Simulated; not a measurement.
# Ni6Sr3Sb6, r2SCAN: a self-consistent calculation at fixed positions

Program: an electronic-structure code (development build), plane waves with its own PAW datasets. The cell is a slab in vacuum. It was generated, and needn't be a real material.

## Input

Lengths are in Å, energies in eV and positions fractional. Keys for the starting density, mixing and convergence are left out.

```yaml
crystal:
  lattice:
    - [4.348137, 0.0, 0.0]
    - [-0.024482, 4.360615, 0.0]
    - [0.0, 0.0, 31.16834206]
  atoms:
    - { symbol: Ni, position: [0.17956, 0.674883, 0.3938989] }
    - { symbol: Ni, position: [0.667727, 0.212537, 0.56128433] }
    - { symbol: Ni, position: [0.229653, 0.67665, 0.72728739] }
    - { symbol: Ni, position: [0.664961, 0.114179, 0.38823219] }
    - { symbol: Ni, position: [0.225832, 0.673539, 0.5598646] }
    - { symbol: Ni, position: [0.661125, 0.196697, 0.72491456] }
    - { symbol: Sr, position: [0.229865, 0.200261, 0.30361269] }
    - { symbol: Sr, position: [0.695817, 0.715858, 0.47638119] }
    - { symbol: Sr, position: [0.244682, 0.145034, 0.64059472] }
    - { symbol: Sb, position: [0.680928, 0.67726, 0.35285944] }
    - { symbol: Sb, position: [0.200456, 0.176752, 0.52008627] }
    - { symbol: Sb, position: [0.710305, 0.678078, 0.68899969] }
    - { symbol: Sb, position: [0.663788, 0.698059, 0.27271261] }
    - { symbol: Sb, position: [0.214234, 0.200774, 0.43002879] }
    - { symbol: Sb, position: [0.712429, 0.706001, 0.60391584] }
kpoints:
  mp_grid: { grid: [4, 4, 1], shift: [0.5, 0.5, 0.0] }
magnetization:
  spin_polarized: false
scf:
  occupations: { method: fermi_dirac }
  lower_state_search: "off"
hamiltonian:
  pseudopotentials: { kind: paw }
  xc: r2scan
efield:
  axis: 3
  dipole_correction: true
basis:
  ecutwfc: 500
```

## Result

- Free energy: -84734.2860 eV per cell, -5648.9524 eV per atom (its zero depends on the PAW datasets)
- Energy extrapolated to zero smearing: -84734.1469 eV per cell
- Valence electrons: 228
- k-points at the start of the run: 8
- Spin: not polarised

Electrons near each atom are the smooth valence density's integral over a sphere (radii in Å: Ni 1.38, Sr 1.40, Sb 1.40). The spheres may overlap, only waves up to 11 Å⁻¹ are summed, and the values aren't ionic charges.

| Atom | Electrons |
|---|---|
| Ni 1 | 17.87 |
| Ni 2 | 17.78 |
| Ni 3 | 17.39 |
| Ni 4 | 17.98 |
| Ni 5 | 17.76 |
| Ni 6 | 17.44 |
| Sr 7 | 8.12 |
| Sr 8 | 8.08 |
| Sr 9 | 8.14 |
| Sb 10 | 13.59 |
| Sb 11 | 13.40 |
| Sb 12 | 13.47 |
| Sb 13 | 13.34 |
| Sb 14 | 13.42 |
| Sb 15 | 13.46 |

Long-wave Fourier components of the smooth valence density, as the integral over the cell of the density times exp(-iG·r), in electrons:

| h k l | d, Å | Re | Im |
|---|---|---|---|
| 0 0 1 | 31.168 | -143 | 14.7 |
| 0 0 2 | 15.584 | -2.57 | 0.68 |
| 0 0 3 | 10.389 | 45.3 | -18.7 |
| 0 0 4 | 7.792 | -2.39 | -2.79 |
| 0 0 5 | 6.234 | -0.93 | 47.5 |
| 0 0 6 | 5.195 | -49.4 | -60.4 |
| 0 0 7 | 4.453 | 57.0 | 30.2 |
| 0 1 0 | 4.361 | -4.28 | 17.7 |
| 1 0 0 | 4.348 | -24.3 | 8.57 |
| 0 1 1 | 4.319 | -0.13 | -7.41 |
| 0 1 -1 | 4.319 | -3.91 | 1.70 |
| 1 0 1 | 4.306 | 10.1 | 0.48 |
| 1 0 -1 | 4.306 | 9.33 | 5.97 |
| 0 1 2 | 4.199 | 12.6 | -14.4 |

This state isn't known to be the ground state. Spin polarisation was switched off, and a magnetic state may lie much lower.
